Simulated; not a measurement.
# CoF3K, r2SCAN: a self-consistent calculation at fixed positions

Program: an electronic-structure code (development build), plane waves with its own PAW datasets. The cell is a known structure type with other elements put in, at an estimated volume. It was generated, and needn't be a real material.

## Input

Lengths are in Å, energies in eV and positions fractional. Keys for the starting density, mixing and convergence are left out.

```yaml
crystal:
  lattice:
    - [4.11492859, 0.0, 0.0]
    - [0.0, 4.11492859, 0.0]
    - [0.0, 0.0, 4.11492859]
  atoms:
    - { symbol: Co, position: [0.0, 0.0, 0.0], spin: 3.0 }
    - { symbol: F, position: [0.5, 0.0, 0.0] }
    - { symbol: F, position: [0.0, 0.5, 0.0] }
    - { symbol: F, position: [0.0, 0.0, 0.5] }
    - { symbol: K, position: [0.5, 0.5, 0.5] }
kpoints:
  mp_grid: { grid: [5, 5, 5], shift: [0.0, 0.0, 0.0] }
magnetization:
  spin_polarized: true
scf:
  occupations: { method: fermi_dirac, width: 0.0185 }
hamiltonian:
  pseudopotentials: { kind: paw }
  xc: r2scan
basis:
  ecutwfc: 500
```

## Result

- Free energy: -9107.6052 eV per cell, -1821.5210 eV per atom (its zero depends on the PAW datasets)
- Energy extrapolated to zero smearing: -9107.6052 eV per cell
- Valence electrons: 47
- k-points at the start of the run: 63 (the crystal's symmetry wasn't imposed)
- Spin: collinear
- Total spin moment of the cell: about 3.0 μB

Electrons near each atom are the smooth valence density's integral over a sphere (radii in Å: Co 1.39, F 0.96, K 1.40). The spheres may overlap, only waves up to 11 Å⁻¹ are summed, and the values aren't ionic charges. The spin moments are the program's own, from other spheres that don't overlap.

| Atom | Electrons | Spin moment, μB |
|---|---|---|
| Co 1 | 16.29 | 2.64 |
| F 2 | 6.74 | 0.06 |
| F 3 | 6.74 | 0.06 |
| F 4 | 6.74 | 0.06 |
| K 5 | 7.80 | 0.00 |

Long-wave Fourier components of the smooth valence density, as its integral over the cell times exp(-iG·r), in electrons:

| h k l | d, Å | Re | Im |
|---|---|---|---|
| 0 0 1 | 4.115 | 13.9 | 0.00 |
| 0 1 0 | 4.115 | 13.9 | 0.00 |
| 1 0 0 | 4.115 | 13.9 | 0.00 |
| 0 1 1 | 2.910 | 11.7 | 0.00 |
| 0 1 -1 | 2.910 | 11.6 | 0.00 |
| 1 0 1 | 2.910 | 11.6 | 0.00 |
| 1 0 -1 | 2.910 | 11.7 | 0.00 |
| 1 1 0 | 2.910 | 11.6 | 0.00 |
| 1 -1 0 | 2.910 | 11.7 | 0.00 |
| 1 1 1 | 2.376 | -7.16 | 0.00 |
| 1 1 -1 | 2.376 | -7.16 | 0.00 |
| 1 -1 1 | 2.376 | -7.16 | 0.00 |
| 1 -1 -1 | 2.376 | -7.12 | 0.00 |
| 0 0 2 | 2.058 | 25.3 | 0.00 |

This state isn't known to be the ground state.
